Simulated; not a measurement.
# DyCl2, r2SCAN +U with spin-orbit coupling: a self-consistent calculation at fixed positions

Program: an electronic-structure code (development build), plane waves with its own PAW datasets. The cell is a known structure type with other elements put in, at an estimated volume. It was generated, and needn't be a real material.

## Input

Lengths are in Å, energies in eV and positions fractional. Keys for the starting density, mixing and convergence are left out.

```yaml
crystal:
  lattice:
    - [0.0, 3.32839146, 3.32839146]
    - [3.32839146, 0.0, 3.32839146]
    - [3.32839146, 3.32839146, 0.0]
  atoms:
    - { symbol: Dy, position: [0.0, 0.0, 0.0] }
    - { symbol: Cl, position: [0.25, 0.25, 0.25] }
    - { symbol: Cl, position: [0.75, 0.75, 0.75] }
kpoints:
  mp_grid: { grid: [5, 5, 5], shift: [0.0, 0.0, 0.0] }
magnetization:
  noncollinear: true
  spin_orbit: true
scf:
  occupations: { method: fermi_dirac, width: 0.0443 }
hamiltonian:
  pseudopotentials: { kind: paw_fr }
  xc: r2scan
  hubbard:
    projectors: all-electron-ortho-atomic
    sites: [{ species: Dy, l: f, u_eff: 2.67 }]
basis:
  ecutwfc: 500
```

## Result

- Free energy: -12766.9822 eV per cell, -4255.6607 eV per atom (its zero depends on the PAW datasets)
- Energy extrapolated to zero smearing: -12766.9822 eV per cell
- Valence electrons: 34
- k-points at the start of the run: 10
- Spin: spinor wavefunctions, with every site's spin moment under 0.01 μB

Electrons near each atom are the smooth valence density's integral over a sphere (radii in Å: Dy 1.40, Cl 1.28). The spheres may overlap, only waves up to 11 Å⁻¹ are summed, and the values aren't ionic charges.

| Atom | Electrons |
|---|---|
| Dy 1 | 17.89 |
| Cl 2 | 6.32 |
| Cl 3 | 6.32 |

Eigenvalues of the Hubbard occupation matrices (spin and orbital together):

- Dy 1 4f: 0.00 0.00 0.01 0.01 0.99 0.99 0.99 0.99 1.00 1.00 1.00 1.00 1.00 1.00

Long-wave Fourier components of the smooth valence density, as the integral over the cell of the density times exp(-iG·r), in electrons:

| h k l | d, Å | Re | Im |
|---|---|---|---|
| 1 1 1 | 3.843 | 14.8 | 0.00 |
| 0 0 1 | 3.843 | 14.8 | 0.00 |
| 0 1 0 | 3.843 | 14.8 | 0.00 |
| 1 0 0 | 3.843 | 14.8 | 0.00 |
| 0 1 1 | 3.328 | 5.55 | 0.00 |
| 1 0 1 | 3.328 | 5.55 | 0.00 |
| 1 1 0 | 3.328 | 5.55 | 0.00 |
| 1 1 2 | 2.353 | 15.1 | 0.00 |
| 1 2 1 | 2.353 | 15.1 | 0.00 |
| 1 -1 0 | 2.353 | 15.1 | 0.00 |
| 2 1 1 | 2.353 | 15.1 | 0.00 |
| 0 1 -1 | 2.353 | 15.1 | 0.00 |
| 1 0 -1 | 2.353 | 15.1 | 0.00 |
| 2 2 1 | 2.007 | 8.86 | 0.00 |

A later search on this cell and these settings reached a state 1505 meV per atom lower, so the state above isn't the ground state. An open f shell has many self-consistent states, and a run often ends in a higher one.
